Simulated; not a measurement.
# CaMgC2O5, r2SCAN: a self-consistent calculation at fixed positions

Program: an electronic-structure code (development build), plane waves with its own PAW datasets. The cell is a crystal's, with a point defect. It was generated, and needn't be a real material.

## Input

Lengths are in Å, energies in eV and positions fractional. Keys for the starting density, mixing and convergence are left out.

```yaml
crystal:
  lattice:
    - [2.412114, 4.171127, 0.015138]
    - [-2.413659, 4.172019, -0.007374]
    - [0.025635, -2.776047, 5.401443]
  atoms:
    - { symbol: Ca, position: [0.017464, 0.032858, 0.009473] }
    - { symbol: Mg, position: [0.465287, 0.529182, 0.476092] }
    - { symbol: C, position: [0.261184, 0.227984, 0.734732] }
    - { symbol: C, position: [0.764451, 0.760813, 0.277918] }
    - { symbol: O, position: [0.302952, 0.476267, 0.728499] }
    - { symbol: O, position: [0.955714, 0.287752, 0.72904] }
    - { symbol: O, position: [0.49343, 0.017326, 0.259486] }
    - { symbol: O, position: [0.748899, 0.510974, 0.264732] }
    - { symbol: O, position: [0.07095, 0.682969, 0.292744] }
kpoints:
  mp_grid: { grid: [5, 5, 4], shift: [0.5, 0.0, 0.0] }
magnetization:
  spin_polarized: false
scf:
  occupations: { method: fermi_dirac, width: 0.0784 }
  lower_state_search: "off"
hamiltonian:
  pseudopotentials: { kind: paw }
  xc: r2scan
total_charge: 1
basis:
  ecutwfc: 500
```

## Result

- Free energy: -7102.7463 eV per cell, -789.1940 eV per atom (its zero depends on the PAW datasets)
- Energy extrapolated to zero smearing: -7102.7087 eV per cell
- Valence electrons: 57
- k-points at the start of the run: 51
- Spin: not polarised

Electrons near each atom are the smooth valence density's integral over a sphere (radii in Å: Ca 1.40, Mg 1.40, C 1.06, O 0.95). The spheres may overlap, only waves up to 11 Å⁻¹ are summed, and the values aren't ionic charges.

| Atom | Electrons |
|---|---|
| Ca 1 | 8.43 |
| Mg 2 | 9.65 |
| C 3 | 4.60 |
| C 4 | 6.20 |
| O 5 | 5.83 |
| O 6 | 5.81 |
| O 7 | 5.99 |
| O 8 | 6.12 |
| O 9 | 6.03 |

Long-wave Fourier components of the smooth valence density, as its integral over the cell times exp(-iG·r), in electrons:

| h k l | d, Å | Re | Im |
|---|---|---|---|
| 0 0 1 | 5.404 | -5.24 | -7.28 |
| 1 0 0 | 4.053 | 1.88 | -3.37 |
| 0 1 0 | 4.039 | -8.88 | -1.34 |
| 1 1 -1 | 4.038 | -1.22 | -8.18 |
| 0 1 -1 | 3.724 | 0.55 | -0.38 |
| 1 1 0 | 3.712 | 4.98 | -1.30 |
| 1 0 -1 | 3.699 | 2.00 | -2.75 |
| 1 0 1 | 2.922 | 19.8 | 4.98 |
| 1 1 -2 | 2.904 | 20.9 | -1.66 |
| 0 1 1 | 2.899 | 25.9 | -5.47 |
| 0 0 2 | 2.702 | -11.8 | 2.97 |
| 0 1 -2 | 2.570 | 8.61 | 3.91 |
| 1 1 1 | 2.562 | -0.84 | 1.06 |
| 1 0 -2 | 2.550 | -1.80 | 0.12 |

This state isn't known to be the ground state.
